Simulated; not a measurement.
# K2Mn2F6, PBEsol: a self-consistent calculation at fixed positions

Program: an electronic-structure code (development build), plane waves with its own PAW datasets. The cell is a known structure type with other elements put in, at an estimated volume. It was generated, and needn't be a real material.

## Input

Lengths are in Å, energies in eV and positions fractional. Keys for the starting density, mixing and convergence are left out.

```yaml
crystal:
  lattice:
    - [-2.896641, 2.896641, 3.881432]
    - [2.896641, -2.896641, 3.881432]
    - [2.896641, 2.896641, -3.881432]
  atoms:
    - { symbol: K, position: [0.25, 0.25, 0.0] }
    - { symbol: K, position: [0.75, 0.75, 0.0] }
    - { symbol: Mn, position: [0.5, 0.0, 0.5], spin: 4.5 }
    - { symbol: Mn, position: [0.0, 0.5, 0.5], spin: -4.5 }
    - { symbol: F, position: [0.75, 0.25, 0.5] }
    - { symbol: F, position: [0.25, 0.75, 0.5] }
    - { symbol: F, position: [0.723, 0.223, 0.946] }
    - { symbol: F, position: [0.223, 0.277, 0.5] }
    - { symbol: F, position: [0.277, 0.777, 0.054] }
    - { symbol: F, position: [0.777, 0.723, 0.5] }
kpoints:
  mp_grid: { grid: [4, 4, 5], shift: [0.5, 0.5, 0.5] }
magnetization:
  spin_polarized: true
scf:
  occupations: { method: fermi_dirac }
hamiltonian:
  pseudopotentials: { kind: paw }
  xc: pbesol
basis:
  ecutwfc: 420
```

## Result

- Free energy: -15579.0835 eV per cell, -1557.9084 eV per atom (its zero depends on the PAW datasets)
- Energy extrapolated to zero smearing: -15579.0828 eV per cell
- Valence electrons: 90
- k-points at the start of the run: 26
- Spin: collinear
- Total spin moment of the cell: about 0.0 μB

Electrons near each atom are the smooth valence density's integral over a sphere (radii in Å: K 1.40, Mn 1.40, F 0.96). The spheres may overlap, only waves up to 11 Å⁻¹ are summed, and the values aren't ionic charges. The spin moments are the program's own, from other spheres that don't overlap.

| Atom | Electrons | Spin moment, μB |
|---|---|---|
| K 1 | 7.84 | 0.00 |
| K 2 | 7.84 | 0.00 |
| Mn 3 | 15.27 | 3.64 |
| Mn 4 | 15.27 | -3.64 |
| F 5 | 6.77 | 0.00 |
| F 6 | 6.77 | 0.00 |
| F 7 | 6.76 | 0.03 |
| F 8 | 6.76 | -0.03 |
| F 9 | 6.76 | 0.03 |
| F 10 | 6.76 | -0.03 |

Long-wave Fourier components of the smooth valence density, as its integral over the cell times exp(-iG·r), in electrons:

| h k l | d, Å | Re | Im |
|---|---|---|---|
| 0 0 1 | 4.096 | -24.4 | 0.00 |
| 1 -1 0 | 4.096 | -24.4 | 0.00 |
| 1 1 -1 | 3.881 | 23.4 | 0.00 |
| 1 -1 1 | 2.897 | 20.5 | 0.00 |
| 1 -1 -1 | 2.897 | 20.5 | 0.00 |
| 2 0 -1 | 2.817 | -19.5 | 0.00 |
| 0 2 -1 | 2.817 | -19.5 | 0.00 |
| 1 1 0 | 2.817 | -19.5 | 0.00 |
| 1 1 -2 | 2.817 | -19.5 | 0.00 |
| 2 -1 -1 | 2.458 | -6.35 | 0.00 |
| 0 1 1 | 2.458 | 6.35 | 0.00 |
| 0 1 -2 | 2.458 | -6.35 | 0.00 |
| 1 0 1 | 2.458 | -6.35 | 0.00 |
| 1 0 -2 | 2.458 | 6.35 | 0.00 |

This state isn't known to be the ground state.
